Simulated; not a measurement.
# Co, PBE with spin-orbit coupling: a self-consistent calculation at fixed positions

Program: an electronic-structure code (development build), plane waves with its own PAW datasets. The cell is a known structure type with other elements put in, at an estimated volume. It was generated, and needn't be a real material.

## Input

Lengths are in Å, energies in eV and positions fractional. Keys for the starting density, mixing and convergence are left out.

```yaml
crystal:
  lattice:
    - [0.0, 1.773974, 1.773974]
    - [1.773974, 0.0, 1.773974]
    - [1.773974, 1.773974, 0.0]
  atoms:
    - { symbol: Co, position: [0.0, 0.0, 0.0], spin: 3, spin_axis: [0.70711, 0.70711, 0.0] }
kpoints:
  mp_grid: { grid: [9, 9, 9], shift: [0.0, 0.0, 0.0] }
magnetization:
  noncollinear: true
  spin_orbit: true
scf:
  occupations: { method: fermi_dirac }
hamiltonian:
  pseudopotentials: { kind: paw_fr }
  xc: pbe
basis:
  ecutwfc: 420
```

## Result

- Free energy: -5126.3987 eV per cell, -5126.3987 eV per atom (its zero depends on the PAW datasets)
- Energy extrapolated to zero smearing: -5126.3790 eV per cell
- Valence electrons: 17
- k-points at the start of the run: 125
- Spin: spinor wavefunctions
- Total spin moment of the cell: about (1.1, 1.1, 0.0) μB

Electrons near each atom are the smooth valence density's integral over a sphere (radii in Å: Co 1.39). The spheres may overlap, only waves up to 11 Å⁻¹ are summed, and the values aren't ionic charges. The spin moments are the program's own, under a smooth weight round each atom that overlaps its neighbours', so an atom can show some of a neighbour's spin and they needn't add up to the total.

| Atom | Electrons | Spin moment (x, y, z), μB |
|---|---|---|
| Co 1 | 16.98 | 1.14, 1.14, 0.00 |

Long-wave Fourier components of the smooth valence density, as its integral over the cell times exp(-iG·r), in electrons:

| h k l | d, Å | Re | Im |
|---|---|---|---|
| 0 1 0 | 2.048 | 9.71 | 0.00 |
| 1 0 0 | 2.048 | 9.71 | 0.00 |
| 0 0 1 | 2.048 | 9.71 | 0.00 |
| 1 1 1 | 2.048 | 9.71 | 0.00 |
| 1 1 0 | 1.774 | 8.51 | 0.00 |
| 0 1 1 | 1.774 | 8.51 | 0.00 |
| 1 0 1 | 1.774 | 8.51 | 0.00 |
| 1 -1 0 | 1.254 | 5.48 | 0.00 |
| 0 1 -1 | 1.254 | 5.48 | 0.00 |
| 1 0 -1 | 1.254 | 5.48 | 0.00 |
| 1 2 1 | 1.254 | 5.48 | 0.00 |
| 2 1 1 | 1.254 | 5.48 | 0.00 |
| 1 1 2 | 1.254 | 5.48 | 0.00 |
| 0 2 1 | 1.070 | 4.05 | 0.00 |

This state isn't known to be the ground state.
